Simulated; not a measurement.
# Ga16N15, r2SCAN: a self-consistent calculation at fixed positions

Program: an electronic-structure code (development build), plane waves with its own PAW datasets. The cell is a crystal's, with a point defect. It was generated, and needn't be a real material.

## Input

Lengths are in Å, energies in eV and positions fractional. Keys for the starting density, mixing and convergence are left out.

```yaml
crystal:
  lattice:
    - [6.40306933, 0.0, 0.0]
    - [-3.20153467, 5.54522071, 0.0]
    - [0.0, 0.0, 10.34095698]
  atoms:
    - { symbol: Ga, position: [0.166666667, 0.833333333, 0.0] }
    - { symbol: Ga, position: [0.166666667, 0.833333333, 0.5] }
    - { symbol: Ga, position: [0.166666667, 0.333333333, 0.0], spin: 0.25 }
    - { symbol: Ga, position: [0.166666667, 0.333333333, 0.5] }
    - { symbol: Ga, position: [0.666666667, 0.833333333, 0.0], spin: 0.25 }
    - { symbol: Ga, position: [0.666666667, 0.833333333, 0.5] }
    - { symbol: Ga, position: [0.666666667, 0.333333333, 0.0], spin: 0.25 }
    - { symbol: Ga, position: [0.666666667, 0.333333333, 0.5] }
    - { symbol: Ga, position: [0.333333333, 0.666666667, 0.25] }
    - { symbol: Ga, position: [0.333333333, 0.666666667, 0.75] }
    - { symbol: Ga, position: [0.333333333, 0.166666667, 0.25] }
    - { symbol: Ga, position: [0.333333333, 0.166666667, 0.75] }
    - { symbol: Ga, position: [0.833333333, 0.666666667, 0.25] }
    - { symbol: Ga, position: [0.833333333, 0.666666667, 0.75] }
    - { symbol: Ga, position: [0.833333333, 0.166666667, 0.25] }
    - { symbol: Ga, position: [0.833333333, 0.166666667, 0.75], spin: 0.25 }
    - { symbol: "N", position: [0.166666667, 0.833333333, 0.1895] }
    - { symbol: "N", position: [0.166666667, 0.833333333, 0.6895] }
    - { symbol: "N", position: [0.166666667, 0.333333333, 0.1895] }
    - { symbol: "N", position: [0.166666667, 0.333333333, 0.6895] }
    - { symbol: "N", position: [0.666666667, 0.833333333, 0.1895] }
    - { symbol: "N", position: [0.666666667, 0.833333333, 0.6895] }
    - { symbol: "N", position: [0.666666667, 0.333333333, 0.1895] }
    - { symbol: "N", position: [0.666666667, 0.333333333, 0.6895] }
    - { symbol: "N", position: [0.333333333, 0.666666667, 0.4395] }
    - { symbol: "N", position: [0.333333333, 0.666666667, 0.9395] }
    - { symbol: "N", position: [0.333333333, 0.166666667, 0.4395] }
    - { symbol: "N", position: [0.333333333, 0.166666667, 0.9395] }
    - { symbol: "N", position: [0.833333333, 0.666666667, 0.4395] }
    - { symbol: "N", position: [0.833333333, 0.666666667, 0.9395] }
    - { symbol: "N", position: [0.833333333, 0.166666667, 0.4395] }
kpoints:
  mp_grid: { grid: [3, 3, 2], shift: [0.0, 0.0, 0.0] }
magnetization:
  spin_polarized: true
scf:
  occupations: { method: gaussian, width: 0.0212 }
hamiltonian:
  pseudopotentials: { kind: paw }
  xc: r2scan
basis:
  ecutwfc: 500
total_charge: 2
```

## Result

- Free energy: -66453.6694 eV per cell, -2143.6668 eV per atom (its zero depends on the PAW datasets)
- Energy extrapolated to zero smearing: -66453.6681 eV per cell
- Valence electrons: 281
- k-points at the start of the run: 6
- Spin: collinear

Electrons near each atom are the smooth valence density's integral over a sphere (radii in Å: Ga 1.40, N 1.02). The spheres may overlap, only waves up to 11 Å⁻¹ are summed, and the values aren't ionic charges. The spin moments are the program's own, from other spheres that don't overlap.

| Atom | Electrons | Spin moment, μB |
|---|---|---|
| Ga 1 | 12.88 | 0.00 |
| Ga 2 | 12.87 | 0.00 |
| Ga 3 | 12.53 | 0.00 |
| Ga 4 | 12.87 | 0.00 |
| Ga 5 | 12.53 | 0.00 |
| Ga 6 | 12.87 | 0.00 |
| Ga 7 | 12.53 | 0.00 |
| Ga 8 | 12.87 | 0.00 |
| Ga 9 | 12.87 | 0.00 |
| Ga 10 | 12.88 | 0.00 |
| Ga 11 | 12.87 | 0.00 |
| Ga 12 | 12.88 | 0.00 |
| Ga 13 | 12.87 | 0.00 |
| Ga 14 | 12.88 | 0.00 |
| Ga 15 | 12.88 | 0.00 |
| Ga 16 | 12.54 | 0.00 |
| N 17 | 5.00 | 0.01 |
| N 18 | 4.99 | 0.01 |
| N 19 | 4.98 | 0.01 |
| N 20 | 4.98 | 0.01 |
| N 21 | 4.98 | 0.01 |
| N 22 | 4.98 | 0.01 |
| N 23 | 4.98 | 0.01 |
| N 24 | 4.98 | 0.01 |
| N 25 | 4.98 | 0.01 |
| N 26 | 4.98 | 0.00 |
| N 27 | 4.98 | 0.01 |
| N 28 | 4.98 | 0.00 |
| N 29 | 4.98 | 0.01 |
| N 30 | 4.98 | 0.00 |
| N 31 | 4.99 | 0.01 |

Long-wave Fourier components of the smooth valence density, as its integral over the cell times exp(-iG·r), in electrons:

| h k l | d, Å | Re | Im |
|---|---|---|---|
| 0 0 1 | 10.341 | -4.61 | -1.84 |
| 0 1 0 | 5.545 | -2.26 | 4.03 |
| 1 0 0 | 5.545 | -2.26 | -4.03 |
| 1 -1 0 | 5.545 | 2.26 | -4.03 |
| 0 0 2 | 5.170 | -3.36 | -3.16 |
| 0 1 1 | 4.887 | -3.52 | 2.76 |
| 0 1 -1 | 4.887 | -0.61 | 4.45 |
| 1 0 1 | 4.887 | -0.61 | -4.45 |
| 1 0 -1 | 4.887 | -3.52 | -2.76 |
| 1 -1 1 | 4.887 | 3.52 | -2.76 |
| 1 -1 -1 | 4.887 | 0.61 | -4.45 |
| 0 1 2 | 3.782 | -3.85 | 1.09 |
| 0 1 -2 | 3.782 | 0.94 | 3.94 |
| 1 0 2 | 3.782 | 0.94 | -3.94 |

This state isn't known to be the ground state.
